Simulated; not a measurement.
# KTbS2, r2SCAN: a self-consistent calculation at fixed positions

Program: an electronic-structure code (development build), plane waves with its own PAW datasets. The cell matches entry 2020011 of the Crystallography Open Database, at 1.036 times its volume per atom.

## Input

Lengths are in Å, energies in eV and positions fractional. Keys for the starting density, mixing and convergence are left out.

```yaml
crystal:
  lattice:
    - [4.10036, 0.0, 0.0]
    - [-2.05018, 3.551021, 0.0]
    - [-2.05018, 1.183674, 7.381518]
  atoms:
    - { symbol: K, position: [0.0, 0.0, 0.0] }
    - { symbol: Tb, position: [0.5, 0.5, 0.5] }
    - { symbol: S, position: [0.23463, 0.76537, 0.70389] }
    - { symbol: S, position: [0.76537, 0.23463, 0.29611] }
kpoints:
  mp_grid: { grid: [5, 5, 3], shift: [0.5, 0.5, 0.0] }
magnetization:
  spin_polarized: false
scf:
  occupations: { method: fermi_dirac }
  lower_state_search: "off"
hamiltonian:
  pseudopotentials: { kind: paw }
  xc: r2scan
basis:
  ecutwfc: 500
```

## Result

- Free energy: -13313.1085 eV per cell, -3328.2771 eV per atom (its zero depends on the PAW datasets)
- Energy extrapolated to zero smearing: -13313.0735 eV per cell
- Valence electrons: 40
- k-points at the start of the run: 24
- Spin: not polarised

Electrons near each atom are the smooth valence density's integral over a sphere (radii in Å: K 1.40, Tb 1.40, S 1.32). The spheres may overlap, only waves up to 11 Å⁻¹ are summed, and the values aren't ionic charges.

| Atom | Electrons |
|---|---|
| K 1 | 7.84 |
| Tb 2 | 16.69 |
| S 3 | 5.37 |
| S 4 | 5.37 |

Long-wave Fourier components of the smooth valence density, as its integral over the cell times exp(-iG·r), in electrons:

| h k l | d, Å | Re | Im |
|---|---|---|---|
| 0 0 1 | 7.381 | -12.2 | 0.00 |
| 0 0 2 | 3.691 | 13.1 | 0.00 |
| 1 0 0 | 3.506 | -6.41 | 0.00 |
| 1 -1 -1 | 3.506 | -6.41 | 0.00 |
| 0 1 0 | 3.506 | -6.41 | 0.00 |
| 1 0 -1 | 3.381 | 11.8 | 0.00 |
| 1 -1 0 | 3.381 | 11.7 | 0.00 |
| 0 1 1 | 3.381 | 11.8 | 0.00 |
| 0 1 -1 | 2.989 | 21.5 | 0.00 |
| 1 0 1 | 2.989 | 21.5 | 0.00 |
| 1 -1 -2 | 2.989 | 21.5 | 0.00 |
| 1 0 -2 | 2.771 | -4.03 | 0.00 |
| 0 1 2 | 2.771 | -4.03 | 0.00 |
| 1 -1 1 | 2.771 | -4.02 | 0.00 |

A later search on this cell and these settings reached a state 171 meV per atom lower, so the state above isn't the ground state.
